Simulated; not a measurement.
# Al4Sb4SnP, r2SCAN: a self-consistent calculation at fixed positions

Program: an electronic-structure code (development build), plane waves with its own PAW datasets. The cell is a stack of two films. It was generated, and needn't be a real material.

## Input

Lengths are in Å, energies in eV and positions fractional. Keys for the starting density, mixing and convergence are left out.

```yaml
crystal:
  lattice:
    - [4.288175, -0.043497, 0.010883]
    - [2.082392, -3.586646, 0.033995]
    - [0.048893, -0.151906, 18.741904]
  atoms:
    - { symbol: Al, position: [0.777954, 0.548538, 0.187185] }
    - { symbol: Al, position: [0.101257, 0.908979, 0.389134] }
    - { symbol: Al, position: [0.43145, 0.270228, 0.591105] }
    - { symbol: Al, position: [0.779341, 0.584612, 0.795716] }
    - { symbol: Sb, position: [0.810564, 0.561465, 0.02783] }
    - { symbol: Sb, position: [0.079304, 0.918973, 0.232314] }
    - { symbol: Sb, position: [0.435889, 0.248523, 0.438789] }
    - { symbol: Sb, position: [0.787818, 0.587419, 0.649319] }
    - { symbol: Sn, position: [0.258383, 0.341224, 0.954262] }
    - { symbol: P, position: [0.155696, 0.89842, 0.876004] }
kpoints:
  mp_grid: { grid: [5, 5, 1], shift: [0.0, 0.5, 0.0] }
magnetization:
  spin_polarized: false
scf:
  occupations: { method: fermi_dirac }
  lower_state_search: "off"
hamiltonian:
  pseudopotentials: { kind: paw }
  xc: r2scan
basis:
  ecutwfc: 500
```

## Result

- Free energy: -34951.9607 eV per cell, -3495.1961 eV per atom (its zero depends on the PAW datasets)
- Energy extrapolated to zero smearing: -34951.9194 eV per cell
- Valence electrons: 91
- k-points at the start of the run: 13
- Spin: not polarised

Electrons near each atom are the smooth valence density's integral over a sphere (radii in Å: Al 1.40, Sb 1.40, Sn 1.40, P 1.39). The spheres may overlap, only waves up to 11 Å⁻¹ are summed, and the values aren't ionic charges.

| Atom | Electrons |
|---|---|
| Al 1 | 2.11 |
| Al 2 | 2.06 |
| Al 3 | 1.98 |
| Al 4 | 1.68 |
| Sb 5 | 13.52 |
| Sb 6 | 13.35 |
| Sb 7 | 13.32 |
| Sb 8 | 13.28 |
| Sn 9 | 12.70 |
| P 10 | 4.40 |

Long-wave Fourier components of the smooth valence density, as its integral over the cell times exp(-iG·r), in electrons:

| h k l | d, Å | Re | Im |
|---|---|---|---|
| 0 0 1 | 18.740 | 7.75 | -3.73 |
| 0 0 2 | 9.370 | 14.0 | -0.18 |
| 0 0 3 | 6.247 | 17.1 | 9.77 |
| 0 0 4 | 4.685 | 9.66 | 25.5 |
| 0 0 5 | 3.748 | 19.2 | -28.8 |
| 1 0 0 | 3.687 | 7.02 | -0.09 |
| 1 1 0 | 3.663 | -13.8 | -1.11 |
| 1 0 -1 | 3.620 | 21.6 | 1.68 |
| 1 0 1 | 3.615 | 4.01 | -6.69 |
| 1 1 1 | 3.604 | 2.55 | -22.7 |
| 1 1 -1 | 3.586 | -10.7 | 6.48 |
| 0 1 0 | 3.565 | -13.0 | -2.14 |
| 0 1 1 | 3.513 | -8.23 | -9.91 |
| 0 1 -1 | 3.492 | -6.73 | 19.1 |

This state isn't known to be the ground state.
